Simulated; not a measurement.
# Cu4O8YBa2, PBE +U: a self-consistent calculation at fixed positions

Program: an electronic-structure code (development build), plane waves with its own PAW datasets. The cell matches entry 1540332 of the Crystallography Open Database, at 0.985 times its volume per atom.

## Input

Lengths are in Å, energies in eV and positions fractional. Keys for the starting density, mixing and convergence are left out.

```yaml
crystal:
  lattice:
    - [-3.83558954, 0.0, 0.0]
    - [0.0, -1.92474994, 13.31670361]
    - [0.0, 1.92474994, 13.31670361]
  atoms:
    - { symbol: Cu, position: [0.0, 0.0668, 0.0668], spin: 1.0 }
    - { symbol: Cu, position: [0.0, 0.9332, 0.9332], spin: 1.0 }
    - { symbol: O, position: [0.0, 0.5538, 0.5538] }
    - { symbol: O, position: [0.0, 0.4462, 0.4462] }
    - { symbol: Cu, position: [0.0, 0.21316, 0.21316], spin: 1.0 }
    - { symbol: Cu, position: [0.0, 0.78684, 0.78684], spin: 1.0 }
    - { symbol: "Y", position: [0.5, 0.0, 0.0] }
    - { symbol: O, position: [0.0, 0.14375, 0.14375] }
    - { symbol: O, position: [0.0, 0.85625, 0.85625] }
    - { symbol: O, position: [0.5, 0.05418, 0.05418] }
    - { symbol: O, position: [0.5, 0.94582, 0.94582] }
    - { symbol: O, position: [0.0, 0.71619, 0.71619] }
    - { symbol: O, position: [0.0, 0.28381, 0.28381] }
    - { symbol: Ba, position: [0.5, 0.63154, 0.63154] }
    - { symbol: Ba, position: [0.5, 0.36846, 0.36846] }
kpoints:
  mp_grid: { grid: [5, 5, 5], shift: [0.5, 0.0, 0.0] }
magnetization:
  spin_polarized: true
scf:
  occupations: { method: cold, width: 0.0265 }
hamiltonian:
  pseudopotentials: { kind: paw }
  xc: pbe
  hubbard:
    projectors: all-electron-ortho-atomic
    sites: [{ species: Cu, l: d, u_eff: 4.24 }]
basis:
  ecutwfc: 420
```

## Result

- Free energy: -46769.1836 eV per cell, -3117.9456 eV per atom (its zero depends on the PAW datasets)
- Energy extrapolated to zero smearing: -46769.1834 eV per cell
- Valence electrons: 155
- k-points at the start of the run: 27
- Spin: collinear
- Total spin moment of the cell: about 0.5 μB

Electrons near each atom are the smooth valence density's integral over a sphere (radii in Å: Cu 1.40, O 0.95, Y 1.40, Ba 1.40). The spheres may overlap, only waves up to 11 Å⁻¹ are summed, and the values aren't ionic charges. The spin moments are the program's own, from other spheres that don't overlap.

| Atom | Electrons | Spin moment, μB |
|---|---|---|
| Cu 1 | 19.57 | -0.02 |
| Cu 2 | 19.57 | -0.02 |
| O 3 | 5.62 | -0.01 |
| O 4 | 5.62 | -0.01 |
| Cu 5 | 19.44 | 0.20 |
| Cu 6 | 19.44 | 0.20 |
| Y 7 | 13.19 | 0.00 |
| O 8 | 5.68 | 0.01 |
| O 9 | 5.68 | 0.01 |
| O 10 | 6.33 | 0.00 |
| O 11 | 6.33 | 0.00 |
| O 12 | 5.64 | 0.05 |
| O 13 | 5.64 | 0.05 |
| Ba 14 | 7.43 | 0.00 |
| Ba 15 | 7.43 | 0.00 |

Long-wave Fourier components of the smooth valence density, as its integral over the cell times exp(-iG·r), in electrons:

| h k l | d, Å | Re | Im |
|---|---|---|---|
| 0 1 1 | 13.317 | 5.31 | 0.00 |
| 0 2 2 | 6.658 | 13.4 | 0.00 |
| 0 3 3 | 4.439 | -28.2 | 0.00 |
| 1 0 0 | 3.836 | 67.8 | 0.00 |
| 0 0 1 | 3.810 | 40.1 | 0.00 |
| 0 1 0 | 3.810 | 40.1 | 0.00 |
| 1 1 1 | 3.686 | -23.7 | 0.00 |
| 1 -1 -1 | 3.686 | -23.7 | 0.00 |
| 0 1 2 | 3.532 | -0.13 | 0.00 |
| 0 2 1 | 3.532 | -0.13 | 0.00 |
| 0 4 4 | 3.329 | -37.1 | 0.00 |
| 1 2 2 | 3.324 | 14.9 | 0.00 |
| 1 -2 -2 | 3.324 | 14.9 | 0.00 |
| 0 2 3 | 3.120 | 11.8 | 0.00 |

This state isn't known to be the ground state.
